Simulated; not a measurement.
# Li15F16, r2SCAN: a self-consistent calculation at fixed positions

Program: an electronic-structure code (development build), plane waves with its own PAW datasets. The cell is a crystal's, with a point defect. It was generated, and needn't be a real material.

## Input

Lengths are in Å, energies in eV and positions fractional. Keys for the starting density, mixing and convergence are left out.

```yaml
crystal:
  lattice:
    - [-4.08504499, 4.08504499, 4.08504499]
    - [4.08504499, -4.08504499, 4.08504499]
    - [4.08504499, 4.08504499, -4.08504499]
  atoms:
    - { symbol: Li, position: [0.0, 0.25, 0.75] }
    - { symbol: Li, position: [0.0, 0.5, 0.5] }
    - { symbol: Li, position: [0.0, 0.75, 0.25] }
    - { symbol: Li, position: [0.25, 0.0, 0.75] }
    - { symbol: Li, position: [0.25, 0.25, 0.5] }
    - { symbol: Li, position: [0.25, 0.5, 0.25] }
    - { symbol: Li, position: [0.25, 0.75, 0.0] }
    - { symbol: Li, position: [0.5, 0.0, 0.5] }
    - { symbol: Li, position: [0.5, 0.25, 0.25] }
    - { symbol: Li, position: [0.5, 0.5, 0.0] }
    - { symbol: Li, position: [0.5, 0.75, 0.75] }
    - { symbol: Li, position: [0.75, 0.0, 0.25] }
    - { symbol: Li, position: [0.75, 0.25, 0.0] }
    - { symbol: Li, position: [0.75, 0.5, 0.75] }
    - { symbol: Li, position: [0.75, 0.75, 0.5] }
    - { symbol: F, position: [0.5, 0.5, 0.5] }
    - { symbol: F, position: [0.5, 0.75, 0.25] }
    - { symbol: F, position: [0.5, 0.0, 0.0] }
    - { symbol: F, position: [0.5, 0.25, 0.75] }
    - { symbol: F, position: [0.75, 0.5, 0.25] }
    - { symbol: F, position: [0.738063961, 0.738063961, 0.0], spin: 0.1667 }
    - { symbol: F, position: [0.738063961, 0.0, 0.738063961], spin: 0.1667 }
    - { symbol: F, position: [0.75, 0.25, 0.5] }
    - { symbol: F, position: [0.0, 0.5, 0.0] }
    - { symbol: F, position: [0.0, 0.738063961, 0.738063961], spin: 0.1667 }
    - { symbol: F, position: [0.0, 0.0, 0.5] }
    - { symbol: F, position: [0.0, 0.261936039, 0.261936039], spin: 0.1667 }
    - { symbol: F, position: [0.25, 0.5, 0.75] }
    - { symbol: F, position: [0.25, 0.75, 0.5] }
    - { symbol: F, position: [0.261936039, 0.0, 0.261936039], spin: 0.1667 }
    - { symbol: F, position: [0.261936039, 0.261936039, 0.0], spin: 0.1667 }
kpoints:
  mp_grid: { grid: [3, 3, 3], shift: [0.0, 0.0, 0.0] }
magnetization:
  spin_polarized: true
scf:
  occupations: { method: fermi_dirac }
hamiltonian:
  pseudopotentials: { kind: paw }
  xc: r2scan
basis:
  ecutwfc: 500
```

## Result

- Free energy: -16080.6664 eV per cell, -518.7312 eV per atom (its zero depends on the PAW datasets)
- Energy extrapolated to zero smearing: -16080.5001 eV per cell
- Valence electrons: 157
- k-points at the start of the run: 4
- Spin: collinear
- Total spin moment of the cell: about 0.6 μB

Electrons near each atom are the smooth valence density's integral over a sphere (radii in Å: Li 1.40, F 0.96). The spheres may overlap, only waves up to 11 Å⁻¹ are summed, and the values aren't ionic charges. The spin moments are the program's own, from other spheres that don't overlap.

| Atom | Electrons | Spin moment, μB |
|---|---|---|
| Li 1 | 3.40 | 0.00 |
| Li 2 | 3.66 | 0.00 |
| Li 3 | 3.40 | 0.00 |
| Li 4 | 3.40 | 0.00 |
| Li 5 | 3.40 | 0.00 |
| Li 6 | 3.40 | 0.00 |
| Li 7 | 3.40 | 0.00 |
| Li 8 | 3.66 | 0.00 |
| Li 9 | 3.40 | 0.00 |
| Li 10 | 3.66 | 0.00 |
| Li 11 | 3.40 | 0.00 |
| Li 12 | 3.40 | 0.00 |
| Li 13 | 3.40 | 0.00 |
| Li 14 | 3.40 | 0.00 |
| Li 15 | 3.40 | 0.00 |
| F 16 | 6.76 | 0.01 |
| F 17 | 6.76 | 0.02 |
| F 18 | 6.76 | 0.01 |
| F 19 | 6.76 | 0.02 |
| F 20 | 6.76 | 0.02 |
| F 21 | 6.71 | 0.06 |
| F 22 | 6.71 | 0.06 |
| F 23 | 6.76 | 0.02 |
| F 24 | 6.76 | 0.01 |
| F 25 | 6.71 | 0.06 |
| F 26 | 6.76 | 0.01 |
| F 27 | 6.71 | 0.06 |
| F 28 | 6.76 | 0.02 |
| F 29 | 6.76 | 0.02 |
| F 30 | 6.71 | 0.06 |
| F 31 | 6.71 | 0.06 |

Long-wave Fourier components of the smooth valence density, as the integral over the cell of the density times exp(-iG·r), in electrons:

| h k l | d, Å | Re | Im |
|---|---|---|---|
| 0 0 1 | 5.777 | -4.40 | 0.00 |
| 0 1 0 | 5.777 | -4.40 | 0.00 |
| 0 1 -1 | 5.777 | -4.40 | 0.00 |
| 1 0 0 | 5.777 | -4.40 | 0.00 |
| 1 0 -1 | 5.777 | -4.40 | 0.00 |
| 1 -1 0 | 5.777 | -4.40 | 0.00 |
| 1 1 -1 | 4.085 | -1.95 | 0.00 |
| 1 -1 1 | 4.085 | -1.95 | 0.00 |
| 1 -1 -1 | 4.085 | -1.95 | 0.00 |
| 2 -1 0 | 3.335 | -3.53 | 0.00 |
| 2 -1 -1 | 3.335 | -3.53 | 0.00 |
| 0 1 1 | 3.335 | -3.53 | 0.00 |
| 0 1 -2 | 3.335 | -3.53 | 0.00 |
| 0 2 -1 | 3.335 | -3.53 | 0.00 |

This state isn't known to be the ground state.
